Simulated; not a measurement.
# BeK4P2, PBE: a self-consistent calculation at fixed positions

Program: an electronic-structure code (development build), plane waves with its own PAW datasets. The cell is a known structure type with other elements put in, then strained and with its atoms displaced. It was generated, and needn't be a real material.

## Input

Lengths are in Å, energies in eV and positions fractional. Keys for the starting density, mixing and convergence are left out.

```yaml
crystal:
  lattice:
    - [2.797579, 4.842882, 0.0138]
    - [-2.777121, 4.83107, 0.006533]
    - [0.004181, -3.206875, 8.497399]
  atoms:
    - { symbol: Be, position: [0.026888, 0.004036, 0.024735] }
    - { symbol: K, position: [0.327148, 0.399567, 0.122178] }
    - { symbol: K, position: [0.628219, 0.5777, 0.823741] }
    - { symbol: P, position: [0.091781, 0.096431, 0.238147] }
    - { symbol: P, position: [0.857618, 0.935606, 0.792263] }
    - { symbol: K, position: [0.174366, 0.252967, 0.619521] }
    - { symbol: K, position: [0.82218, 0.787867, 0.39134] }
kpoints:
  mp_grid: { grid: [4, 4, 2], shift: [0.0, 0.5, 0.0] }
magnetization:
  spin_polarized: false
scf:
  occupations: { method: fermi_dirac, width: 0.1087 }
  lower_state_search: "off"
hamiltonian:
  pseudopotentials: { kind: paw }
  xc: pbe
basis:
  ecutwfc: 420
```

## Result

- Free energy: -7757.3055 eV per cell, -1108.1865 eV per atom (its zero depends on the PAW datasets)
- Energy extrapolated to zero smearing: -7757.3045 eV per cell
- Valence electrons: 48
- k-points at the start of the run: 16
- Spin: not polarised

Electrons near each atom are the smooth valence density's integral over a sphere (radii in Å: Be 1.31, K 1.40, P 1.39). The spheres may overlap, only waves up to 11 Å⁻¹ are summed, and the values aren't ionic charges.

| Atom | Electrons |
|---|---|
| Be 1 | 2.36 |
| K 2 | 7.85 |
| K 3 | 7.88 |
| P 4 | 4.57 |
| P 5 | 4.44 |
| K 6 | 7.84 |
| K 7 | 7.83 |

Long-wave Fourier components of the smooth valence density, as its integral over the cell times exp(-iG·r), in electrons:

| h k l | d, Å | Re | Im |
|---|---|---|---|
| 0 0 1 | 8.504 | 0.57 | 1.62 |
| 1 0 0 | 4.758 | 4.79 | -0.40 |
| 1 1 -1 | 4.749 | 1.75 | 0.32 |
| 0 1 0 | 4.737 | -2.37 | -1.69 |
| 1 1 0 | 4.529 | -6.88 | 1.42 |
| 1 0 -1 | 4.518 | -1.78 | 0.67 |
| 0 1 -1 | 4.510 | -5.22 | 1.12 |
| 0 0 2 | 4.252 | -7.19 | -0.54 |
| 1 0 1 | 3.863 | -10.9 | -4.26 |
| 1 1 -2 | 3.846 | -5.69 | 1.43 |
| 0 1 1 | 3.846 | -5.20 | -3.65 |
| 1 1 1 | 3.518 | 16.6 | 1.79 |
| 0 1 -2 | 3.505 | 17.3 | -3.06 |
| 1 0 -2 | 3.503 | 20.0 | -1.91 |

This state isn't known to be the ground state.
